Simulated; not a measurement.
# N2Al2Bi, a composed functional: a self-consistent calculation at fixed positions

Program: an electronic-structure code (development build), plane waves with its own PAW datasets. The cell is a known structure type with other elements put in, at an estimated volume. It was generated, and needn't be a real material.

## Input

Lengths are in Å, energies in eV and positions fractional. Keys for the starting density, mixing and convergence are left out.

```yaml
crystal:
  lattice:
    - [0.0, 3.684238, 0.0]
    - [3.684238, 0.0, 0.0]
    - [1.842119, 1.842119, -5.882854]
  atoms:
    - { symbol: "N", position: [0.25, 0.75, 0.5] }
    - { symbol: "N", position: [0.75, 0.25, 0.5] }
    - { symbol: Al, position: [0.344, 0.344, 0.312] }
    - { symbol: Al, position: [0.656, 0.656, 0.688] }
    - { symbol: Bi, position: [0.0, 0.0, 0.0] }
kpoints:
  mp_grid: { grid: [5, 5, 3], shift: [0.5, 0.5, 0.5] }
magnetization:
  spin_polarized: false
scf:
  occupations: { method: fermi_dirac, width: 0.0133 }
  lower_state_search: "off"
hamiltonian:
  pseudopotentials: { kind: paw }
  xc:
    exchange: { pbe: { weight: 1.0, kappa: 0.924, mu: 0.1555 } }
    correlation: { pbe: { weight: 1.0, beta: 0.0431 } }
basis:
  ecutwfc: 420
```

## Result

- Free energy: -14126.9490 eV per cell, -2825.3898 eV per atom (its zero depends on the PAW datasets)
- Energy extrapolated to zero smearing: -14126.9474 eV per cell
- Valence electrons: 31
- k-points at the start of the run: 24
- Spin: not polarised

Electrons near each atom are the smooth valence density's integral over a sphere (radii in Å: N 1.02, Al 1.40, Bi 1.40). The spheres may overlap, only waves up to 11 Å⁻¹ are summed, and the values aren't ionic charges.

| Atom | Electrons |
|---|---|
| N 1 | 4.66 |
| N 2 | 4.66 |
| Al 3 | 2.18 |
| Al 4 | 2.18 |
| Bi 5 | 12.79 |

Long-wave Fourier components of the smooth valence density, as its integral over the cell times exp(-iG·r), in electrons:

| h k l | d, Å | Re | Im |
|---|---|---|---|
| 0 0 1 | 5.883 | 1.71 | 0.00 |
| 0 1 0 | 3.516 | 8.29 | 0.00 |
| 0 1 1 | 3.516 | 8.28 | 0.00 |
| 1 0 0 | 3.516 | 8.29 | 0.00 |
| 1 0 1 | 3.516 | 8.28 | 0.00 |
| 0 0 2 | 2.941 | 13.9 | 0.00 |
| 0 1 2 | 2.685 | 7.32 | 0.00 |
| 0 1 -1 | 2.685 | 7.34 | 0.00 |
| 1 0 2 | 2.685 | 7.32 | 0.00 |
| 1 0 -1 | 2.685 | 7.34 | 0.00 |
| 1 1 1 | 2.605 | 0.99 | 0.00 |
| 1 -1 0 | 2.605 | 1.01 | 0.00 |
| 1 1 0 | 2.382 | 11.2 | 0.00 |
| 1 1 2 | 2.382 | 11.1 | 0.00 |

This state isn't known to be the ground state.
